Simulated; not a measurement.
# Er2Cs2SSe5Zn2, PBE: a self-consistent calculation at fixed positions

Program: an electronic-structure code (development build), plane waves with its own PAW datasets. The cell is a crystal's, with a point defect. It was generated, and needn't be a real material.

## Input

Lengths are in Å, energies in eV and positions fractional. Keys for the starting density, mixing and convergence are left out.

```yaml
crystal:
  lattice:
    - [4.035592, -0.081847, 0.044644]
    - [2.175025, -7.629865, 0.107609]
    - [-0.117747, 0.117096, -11.061924]
  atoms:
    - { symbol: Er, position: [0.033875, 0.992759, 0.014499] }
    - { symbol: Er, position: [0.992323, 0.99554, 0.497497] }
    - { symbol: Cs, position: [0.770775, 0.520238, 0.752653] }
    - { symbol: Cs, position: [0.25809, 0.47032, 0.252649] }
    - { symbol: S, position: [0.404907, 0.251907, 0.94302] }
    - { symbol: Se, position: [0.618018, 0.781675, 0.446699] }
    - { symbol: Se, position: [0.628108, 0.768118, 0.06479] }
    - { symbol: Se, position: [0.289476, 0.258893, 0.555358] }
    - { symbol: Se, position: [0.105025, 0.873383, 0.741875] }
    - { symbol: Se, position: [0.923883, 0.130775, 0.242816] }
    - { symbol: Zn, position: [0.455269, 0.102057, 0.73985] }
    - { symbol: Zn, position: [0.537166, 0.936255, 0.256003] }
kpoints:
  mp_grid: { grid: [5, 3, 2], shift: [0.0, 0.0, 0.5] }
magnetization:
  spin_polarized: false
scf:
  occupations: { method: fermi_dirac }
  lower_state_search: "off"
hamiltonian:
  pseudopotentials: { kind: paw }
  xc: pbe
basis:
  ecutwfc: 420
```

## Result

- Free energy: -70413.6513 eV per cell, -5867.8043 eV per atom (its zero depends on the PAW datasets)
- Energy extrapolated to zero smearing: -70413.0591 eV per cell
- Valence electrons: 172
- k-points at the start of the run: 15
- Spin: not polarised

Electrons near each atom are the smooth valence density's integral over a sphere (radii in Å: Er 1.40, Cs 1.40, S 1.32, Se 1.40, Zn 1.40). The spheres may overlap, only waves up to 11 Å⁻¹ are summed, and the values aren't ionic charges.

| Atom | Electrons |
|---|---|
| Er 1 | 20.00 |
| Er 2 | 20.05 |
| Cs 3 | 6.71 |
| Cs 4 | 6.71 |
| S 5 | 5.22 |
| Se 6 | 15.18 |
| Se 7 | 15.15 |
| Se 8 | 15.07 |
| Se 9 | 15.03 |
| Se 10 | 15.18 |
| Zn 11 | 11.19 |
| Zn 12 | 11.39 |

Long-wave Fourier components of the smooth valence density, as its integral over the cell times exp(-iG·r), in electrons:

| h k l | d, Å | Re | Im |
|---|---|---|---|
| 0 0 1 | 11.058 | -11.0 | -6.19 |
| 0 1 0 | 7.583 | 69.6 | 7.71 |
| 0 1 -1 | 6.316 | -6.46 | 13.4 |
| 0 1 1 | 6.193 | 3.22 | 3.23 |
| 0 0 2 | 5.529 | 11.3 | -13.1 |
| 0 1 -2 | 4.513 | 17.7 | 13.9 |
| 0 1 2 | 4.423 | 7.45 | 5.59 |
| 1 1 0 | 3.937 | 3.16 | -10.4 |
| 1 0 0 | 3.858 | 11.9 | -1.85 |
| 0 2 0 | 3.792 | 9.57 | 9.87 |
| 1 1 -1 | 3.740 | 20.3 | -6.49 |
| 0 0 3 | 3.686 | -4.43 | -13.3 |
| 1 1 1 | 3.679 | -0.06 | -3.89 |
| 1 0 -1 | 3.660 | -18.9 | 4.01 |

This state isn't known to be the ground state.
